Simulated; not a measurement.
# Ba2F2Zn2Sb2, LDA: a self-consistent calculation at fixed positions

Program: an electronic-structure code (development build), plane waves with its own PAW datasets. The cell is strained, with displaced atoms. It was generated, and needn't be a real material.

## Input

Lengths are in Å, energies in eV and positions fractional. Keys for the starting density, mixing and convergence are left out.

```yaml
crystal:
  lattice:
    - [4.283032, -0.055931, -0.001609]
    - [-0.055931, 4.328231, 0.011658]
    - [-0.003544, 0.025685, 9.566828]
  atoms:
    - { symbol: Ba, position: [0.758395, 0.75747, 0.349788] }
    - { symbol: Ba, position: [0.252237, 0.20624, 0.647344] }
    - { symbol: F, position: [0.233135, 0.753231, 0.495198] }
    - { symbol: F, position: [0.772709, 0.239388, 0.491271] }
    - { symbol: Zn, position: [0.237753, 0.743135, 0.986581] }
    - { symbol: Zn, position: [0.747197, 0.233803, 0.003056] }
    - { symbol: Sb, position: [0.2626, 0.239613, 0.163861] }
    - { symbol: Sb, position: [0.737432, 0.721158, 0.832897] }
kpoints:
  mp_grid: { grid: [4, 4, 2], shift: [0.0, 0.0, 0.5] }
magnetization:
  spin_polarized: false
scf:
  occupations: { method: fermi_dirac }
  lower_state_search: "off"
hamiltonian:
  pseudopotentials: { kind: paw }
  xc: lda
basis:
  ecutwfc: 420
```

## Result

- Free energy: -32319.6881 eV per cell, -4039.9610 eV per atom (its zero depends on the PAW datasets)
- Energy extrapolated to zero smearing: -32319.6751 eV per cell
- Valence electrons: 88
- k-points at the start of the run: 16
- Spin: not polarised

Electrons near each atom are the smooth valence density's integral over a sphere (radii in Å: Ba 1.40, F 0.96, Zn 1.40, Sb 1.40). The spheres may overlap, only waves up to 11 Å⁻¹ are summed, and the values aren't ionic charges.

| Atom | Electrons |
|---|---|
| Ba 1 | 7.41 |
| Ba 2 | 7.39 |
| F 3 | 6.70 |
| F 4 | 6.70 |
| Zn 5 | 11.36 |
| Zn 6 | 11.36 |
| Sb 7 | 13.32 |
| Sb 8 | 13.36 |

Long-wave Fourier components of the smooth valence density, as its integral over the cell times exp(-iG·r), in electrons:

| h k l | d, Å | Re | Im |
|---|---|---|---|
| 0 0 1 | 9.567 | 13.1 | 0.20 |
| 0 0 2 | 4.783 | 17.7 | 2.11 |
| 0 1 0 | 4.327 | 1.63 | 0.10 |
| 1 0 0 | 4.282 | 0.57 | 0.00 |
| 0 1 1 | 3.950 | -13.2 | -1.80 |
| 0 1 -1 | 3.935 | 10.1 | 1.15 |
| 1 0 -1 | 3.909 | 7.36 | 0.25 |
| 1 0 1 | 3.907 | -11.3 | -0.32 |
| 0 1 2 | 3.217 | -23.9 | -3.40 |
| 0 1 -2 | 3.200 | 26.2 | 2.38 |
| 1 0 -2 | 3.191 | 24.7 | -0.88 |
| 1 0 2 | 3.189 | -19.5 | 0.12 |
| 0 0 3 | 3.189 | -5.61 | -0.15 |
| 1 -1 0 | 3.084 | -2.89 | -2.42 |

This state isn't known to be the ground state.
